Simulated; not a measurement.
# BCH5, PBE: a self-consistent calculation at fixed positions

Program: an electronic-structure code (development build), plane waves with its own PAW datasets. The system is an isolated atom, molecule or cluster in a periodic box.

## Input

Lengths are in Å, energies in eV and positions fractional. Keys for the starting density, mixing and convergence are left out.

```yaml
crystal:
  lattice:
    - [10.52089, 0.0, 0.0]
    - [0.0, 11.520937, 0.0]
    - [0.0, 0.0, 11.935039]
  atoms:
    - { symbol: B, position: [0.492053975, 0.47945403, 0.449993309] }
    - { symbol: C, position: [0.492524243, 0.548114789, 0.56992314] }
    - { symbol: H, position: [0.473862608, 0.537027582, 0.369447471] }
    - { symbol: H, position: [0.503496685, 0.382726678, 0.444703135] }
    - { symbol: H, position: [0.419106175, 0.617273322, 0.572732548] }
    - { symbol: H, position: [0.468418628, 0.489037678, 0.630552529] }
    - { symbol: H, position: [0.580893825, 0.588554399, 0.586401775] }
kpoints:
  mp_grid: { grid: [1, 1, 1], shift: [0.0, 0.0, 0.0] }
magnetization:
  spin_polarized: false
scf:
  occupations: { method: fixed }
  lower_state_search: "off"
hamiltonian:
  pseudopotentials: { kind: paw }
  xc: pbe
basis:
  ecutwfc: 420
```

## Result

- Free energy: -486.0630 eV per cell, -69.4376 eV per atom (its zero depends on the PAW datasets)
- Valence electrons: 12
- k-points at the start of the run: 1
- Spin: not polarised

Electrons near each atom are the smooth valence density's integral over a sphere (radii in Å: B 1.15, C 1.06, H 0.66). The spheres may overlap, only waves up to 11 Å⁻¹ are summed, and the values aren't ionic charges.

| Atom | Electrons |
|---|---|
| B 1 | 3.27 |
| C 2 | 4.63 |
| H 3 | 0.81 |
| H 4 | 0.86 |
| H 5 | 0.84 |
| H 6 | 0.96 |
| H 7 | 0.89 |

Long-wave Fourier components of the smooth valence density, as its integral over the cell times exp(-iG·r), in electrons:

| h k l | d, Å | Re | Im |
|---|---|---|---|
| 0 0 1 | 11.935 | -10.1 | 1.33 |
| 0 1 0 | 11.521 | -10.7 | 1.45 |
| 1 0 0 | 10.521 | -11.2 | -0.66 |
| 0 1 1 | 8.289 | 7.85 | -2.33 |
| 0 1 -1 | 8.289 | 10.1 | 0.00 |
| 1 0 1 | 7.892 | 9.50 | -0.66 |
| 1 0 -1 | 7.892 | 9.47 | 1.69 |
| 1 1 0 | 7.769 | 10.2 | -0.68 |
| 1 -1 0 | 7.769 | 9.85 | 1.84 |
| 1 1 1 | 6.511 | -7.54 | 1.60 |
| 1 1 -1 | 6.511 | -9.59 | -0.49 |
| 1 -1 1 | 6.511 | -9.30 | -0.42 |
| 1 -1 -1 | 6.511 | -7.26 | -2.50 |
| 0 0 2 | 5.968 | 5.67 | -2.16 |

This state isn't known to be the ground state.
